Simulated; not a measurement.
# Te4In4Cl4, PBE: a self-consistent calculation at fixed positions

Program: an electronic-structure code (development build), plane waves with its own PAW datasets. The cell is a known structure type with other elements put in, then strained and with its atoms displaced. It was generated, and needn't be a real material.

## Input

Lengths are in Å, energies in eV and positions fractional. Keys for the starting density, mixing and convergence are left out.

```yaml
crystal:
  lattice:
    - [7.203659, 0.136201, -0.140667]
    - [0.140408, 7.239087, 0.15018]
    - [3.272586, 0.211082, 7.065142]
  atoms:
    - { symbol: Te, position: [0.778898, 0.134198, 0.442825] }
    - { symbol: Te, position: [0.722895, 0.626037, 0.064287] }
    - { symbol: Te, position: [0.225048, 0.85928, 0.562248] }
    - { symbol: Te, position: [0.260811, 0.370094, 0.953969] }
    - { symbol: In, position: [0.85103, 0.304339, 0.115338] }
    - { symbol: In, position: [0.652487, 0.808293, 0.377985] }
    - { symbol: In, position: [0.122, 0.700499, 0.884611] }
    - { symbol: In, position: [0.343399, 0.194599, 0.623661] }
    - { symbol: Cl, position: [0.75861, 0.098459, 0.918745] }
    - { symbol: Cl, position: [0.735575, 0.616315, 0.57709] }
    - { symbol: Cl, position: [0.230532, 0.911495, 0.09451] }
    - { symbol: Cl, position: [0.272544, 0.387171, 0.413223] }
kpoints:
  mp_grid: { grid: [3, 3, 3], shift: [0.5, 0.5, 0.5] }
magnetization:
  spin_polarized: false
scf:
  occupations: { method: fermi_dirac }
  lower_state_search: "off"
hamiltonian:
  pseudopotentials: { kind: paw }
  xc: pbe
basis:
  ecutwfc: 420
```

## Result

- Free energy: -54635.6190 eV per cell, -4552.9683 eV per atom (its zero depends on the PAW datasets)
- Energy extrapolated to zero smearing: -54635.6190 eV per cell
- Valence electrons: 144
- k-points at the start of the run: 14
- Spin: not polarised

Electrons near each atom are the smooth valence density's integral over a sphere (radii in Å: Te 1.40, In 1.40, Cl 1.28). The spheres may overlap, only waves up to 11 Å⁻¹ are summed, and the values aren't ionic charges.

| Atom | Electrons |
|---|---|
| Te 1 | 14.18 |
| Te 2 | 14.27 |
| Te 3 | 14.22 |
| Te 4 | 14.18 |
| In 5 | 11.64 |
| In 6 | 11.62 |
| In 7 | 11.60 |
| In 8 | 11.55 |
| Cl 9 | 6.18 |
| Cl 10 | 6.27 |
| Cl 11 | 6.15 |
| Cl 12 | 6.25 |

Long-wave Fourier components of the smooth valence density, as its integral over the cell times exp(-iG·r), in electrons:

| h k l | d, Å | Re | Im |
|---|---|---|---|
| 0 1 0 | 7.230 | 0.47 | -0.03 |
| 0 0 1 | 7.123 | 0.78 | -1.81 |
| 1 0 0 | 6.595 | 3.13 | 0.91 |
| 1 0 1 | 6.250 | 45.4 | 1.78 |
| 0 1 1 | 5.185 | -28.4 | -0.23 |
| 0 1 -1 | 4.970 | -26.5 | -2.33 |
| 1 1 0 | 4.916 | -3.13 | 0.01 |
| 1 1 1 | 4.859 | -19.6 | -0.45 |
| 1 -1 0 | 4.830 | -0.16 | -0.76 |
| 1 -1 1 | 4.607 | 17.2 | -2.36 |
| 1 0 -1 | 4.089 | -14.3 | -1.11 |
| 1 0 2 | 3.845 | -1.01 | 1.64 |
| 0 2 0 | 3.615 | -26.5 | 0.25 |
| 2 0 1 | 3.592 | 3.14 | -0.71 |

This state isn't known to be the ground state.
